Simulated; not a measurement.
# Ag2I4, r2SCAN: a self-consistent calculation at fixed positions

Program: an electronic-structure code (development build), plane waves with its own PAW datasets. The cell is disordered. It was generated, and needn't be a real material.

## Input

Lengths are in Å, energies in eV and positions fractional. Keys for the starting density, mixing and convergence are left out.

```yaml
crystal:
  lattice:
    - [6.211883, 0.686191, -0.779403]
    - [-0.138399, 6.390259, -0.988715]
    - [0.66152, -0.640368, 6.14318]
  atoms:
    - { symbol: Ag, position: [0.291934, 0.522794, 0.746735] }
    - { symbol: Ag, position: [0.411501, 0.286444, 0.189518] }
    - { symbol: I, position: [0.591944, 0.769631, 0.193136] }
    - { symbol: I, position: [0.785127, 0.759053, 0.694649] }
    - { symbol: I, position: [0.906416, 0.271103, 0.950969] }
    - { symbol: I, position: [0.075471, 0.961864, 0.350638] }
kpoints:
  mp_grid: { grid: [3, 3, 3], shift: [0.0, 0.5, 0.5] }
magnetization:
  spin_polarized: false
scf:
  occupations: { method: fermi_dirac }
  lower_state_search: "off"
hamiltonian:
  pseudopotentials: { kind: paw }
  xc: r2scan
basis:
  ecutwfc: 500
```

## Result

- Free energy: -45317.1009 eV per cell, -7552.8501 eV per atom (its zero depends on the PAW datasets)
- Energy extrapolated to zero smearing: -45317.0275 eV per cell
- Valence electrons: 106
- k-points at the start of the run: 14
- Spin: not polarised

Electrons near each atom are the smooth valence density's integral over a sphere (radii in Å: Ag 1.40, I 1.40). The spheres may overlap, only waves up to 11 Å⁻¹ are summed, and the values aren't ionic charges.

| Atom | Electrons |
|---|---|
| Ag 1 | 17.69 |
| Ag 2 | 17.71 |
| I 3 | 14.95 |
| I 4 | 14.95 |
| I 5 | 14.99 |
| I 6 | 14.98 |

Long-wave Fourier components of the smooth valence density, as its integral over the cell times exp(-iG·r), in electrons:

| h k l | d, Å | Re | Im |
|---|---|---|---|
| 1 0 0 | 6.263 | -2.37 | -1.41 |
| 0 1 0 | 6.221 | -5.59 | 4.08 |
| 0 0 1 | 6.006 | 11.4 | -6.12 |
| 0 1 -1 | 5.002 | -0.19 | 4.00 |
| 1 1 0 | 4.657 | -1.32 | 7.51 |
| 1 0 -1 | 4.339 | -1.08 | -9.06 |
| 1 0 1 | 4.331 | -11.0 | 20.6 |
| 1 -1 0 | 4.205 | 31.7 | 14.9 |
| 1 1 -1 | 4.077 | 9.09 | -6.91 |
| 0 1 1 | 3.859 | -18.6 | -40.4 |
| 1 -1 1 | 3.759 | -32.2 | 2.31 |
| 1 1 1 | 3.380 | -12.6 | -8.43 |
| 1 -1 -1 | 3.198 | 9.36 | 22.1 |
| 2 0 0 | 3.131 | -0.54 | 14.2 |

This state isn't known to be the ground state.
